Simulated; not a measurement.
# Zr4As8, revPBE: a self-consistent calculation at fixed positions

Program: an electronic-structure code (development build), plane waves with its own PAW datasets. The cell is a known structure type with other elements put in, at an estimated volume. It was generated, and needn't be a real material.

## Input

Lengths are in Å, energies in eV and positions fractional. Keys for the starting density, mixing and convergence are left out.

```yaml
crystal:
  lattice:
    - [6.849383, 0.0, 0.0]
    - [0.0, 3.703089, 0.0]
    - [0.0, 0.0, 9.220607]
  atoms:
    - { symbol: Zr, position: [0.28038, 0.25, 0.16277] }
    - { symbol: Zr, position: [0.21962, 0.75, 0.66277] }
    - { symbol: Zr, position: [0.78038, 0.25, 0.33723] }
    - { symbol: Zr, position: [0.71962, 0.75, 0.83723] }
    - { symbol: As, position: [0.9049, 0.25, 0.6446] }
    - { symbol: As, position: [0.5951, 0.75, 0.1446] }
    - { symbol: As, position: [0.4049, 0.25, 0.8554] }
    - { symbol: As, position: [0.0951, 0.75, 0.3554] }
    - { symbol: As, position: [0.8908, 0.25, 0.0396] }
    - { symbol: As, position: [0.6092, 0.75, 0.5396] }
    - { symbol: As, position: [0.3908, 0.25, 0.4604] }
    - { symbol: As, position: [0.1092, 0.75, 0.9604] }
kpoints:
  mp_grid: { grid: [3, 5, 2], shift: [0.5, 0.0, 0.0] }
magnetization:
  spin_polarized: false
scf:
  occupations: { method: gaussian, width: 0.0356 }
  lower_state_search: "off"
hamiltonian:
  pseudopotentials: { kind: paw }
  xc: revpbe
basis:
  ecutwfc: 420
```

## Result

- Free energy: -55646.9590 eV per cell, -4637.2466 eV per atom (its zero depends on the PAW datasets)
- Energy extrapolated to zero smearing: -55646.9581 eV per cell
- Valence electrons: 168
- k-points at the start of the run: 12
- Spin: not polarised

Electrons near each atom are the smooth valence density's integral over a sphere (radii in Å: Zr 1.40, As 1.40). The spheres may overlap, only waves up to 11 Å⁻¹ are summed, and the values aren't ionic charges.

| Atom | Electrons |
|---|---|
| Zr 1 | 9.97 |
| Zr 2 | 9.97 |
| Zr 3 | 9.97 |
| Zr 4 | 9.97 |
| As 5 | 14.14 |
| As 6 | 14.14 |
| As 7 | 14.14 |
| As 8 | 14.14 |
| As 9 | 14.24 |
| As 10 | 14.24 |
| As 11 | 14.24 |
| As 12 | 14.24 |

Long-wave Fourier components of the smooth valence density, as its integral over the cell times exp(-iG·r), in electrons:

| h k l | d, Å | Re | Im |
|---|---|---|---|
| 1 0 1 | 5.498 | 8.72 | 0.00 |
| 1 0 -1 | 5.498 | 8.72 | 0.00 |
| 0 0 2 | 4.610 | 15.7 | 0.00 |
| 1 0 2 | 3.825 | 12.9 | 0.00 |
| 1 0 -2 | 3.825 | -12.9 | 0.00 |
| 0 1 1 | 3.436 | 0.60 | 0.00 |
| 0 1 -1 | 3.436 | -0.60 | 0.00 |
| 2 0 0 | 3.425 | -0.55 | 0.00 |
| 2 0 1 | 3.210 | -12.7 | 0.00 |
| 2 0 -1 | 3.210 | 12.7 | 0.00 |
| 1 1 1 | 3.071 | -1.40 | 0.00 |
| 1 1 -1 | 3.071 | -1.40 | 0.00 |
| 1 -1 1 | 3.071 | 1.40 | 0.00 |
| 1 -1 -1 | 3.071 | 1.40 | 0.00 |

This state isn't known to be the ground state.
